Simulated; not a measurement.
# TbNi5, a composed functional: a self-consistent calculation at fixed positions

Program: an electronic-structure code (development build), plane waves with its own PAW datasets. The cell is a known structure type with other elements put in, at an estimated volume. It was generated, and needn't be a real material.

## Input

Lengths are in Å, energies in eV and positions fractional. Keys for the starting density, mixing and convergence are left out.

```yaml
crystal:
  lattice:
    - [4.83876366, 0.0, 0.0]
    - [-2.41938132, 4.19049454, 0.0]
    - [0.0, 0.0, 3.96106182]
  atoms:
    - { symbol: Tb, position: [0.0, 0.0, 0.0] }
    - { symbol: Ni, position: [0.3333, 0.6667, 0.0] }
    - { symbol: Ni, position: [0.6666, 0.3333, 0.0] }
    - { symbol: Ni, position: [0.5, 0.0, 0.5] }
    - { symbol: Ni, position: [0.5, 0.5, 0.5] }
    - { symbol: Ni, position: [0.0, 0.5, 0.5] }
kpoints:
  mp_grid: { grid: [4, 4, 5], shift: [0.0, 0.0, 0.0] }
magnetization:
  spin_polarized: false
scf:
  occupations: { method: gaussian, width: 0.0527 }
  lower_state_search: "off"
hamiltonian:
  pseudopotentials: { kind: paw }
  xc: { exchange: pbe, correlation: lyp }
basis:
  ecutwfc: 420
```

## Result

- Free energy: -39131.9685 eV per cell, -6521.9948 eV per atom (its zero depends on the PAW datasets)
- Energy extrapolated to zero smearing: -39131.9465 eV per cell
- Valence electrons: 109
- k-points at the start of the run: 21
- Spin: not polarised

Electrons near each atom are the smooth valence density's integral over a sphere (radii in Å: Tb 1.40, Ni 1.38). The spheres may overlap, only waves up to 11 Å⁻¹ are summed, and the values aren't ionic charges.

| Atom | Electrons |
|---|---|
| Tb 1 | 16.95 |
| Ni 2 | 17.94 |
| Ni 3 | 17.94 |
| Ni 4 | 17.96 |
| Ni 5 | 17.96 |
| Ni 6 | 17.96 |

Long-wave Fourier components of the smooth valence density, as its integral over the cell times exp(-iG·r), in electrons:

| h k l | d, Å | Re | Im |
|---|---|---|---|
| 0 1 0 | 4.191 | -16.6 | 0.00 |
| 1 0 0 | 4.191 | -16.6 | 0.00 |
| 1 -1 0 | 4.191 | -16.6 | 0.00 |
| 0 0 1 | 3.961 | -1.21 | 0.00 |
| 0 1 1 | 2.879 | 11.3 | 0.00 |
| 0 1 -1 | 2.879 | 11.3 | 0.00 |
| 1 0 1 | 2.879 | 11.3 | 0.00 |
| 1 0 -1 | 2.879 | 11.3 | 0.00 |
| 1 -1 1 | 2.879 | 11.3 | 0.00 |
| 1 -1 -1 | 2.879 | 11.3 | 0.00 |
| 1 1 0 | 2.419 | 21.6 | 0.01 |
| 1 -2 0 | 2.419 | 21.6 | 0.01 |
| 2 -1 0 | 2.419 | 21.6 | 0.02 |
| 0 2 0 | 2.095 | 29.8 | 0.00 |

A later search on this cell and these settings reached a state 34 meV per atom lower, so the state above isn't the ground state.
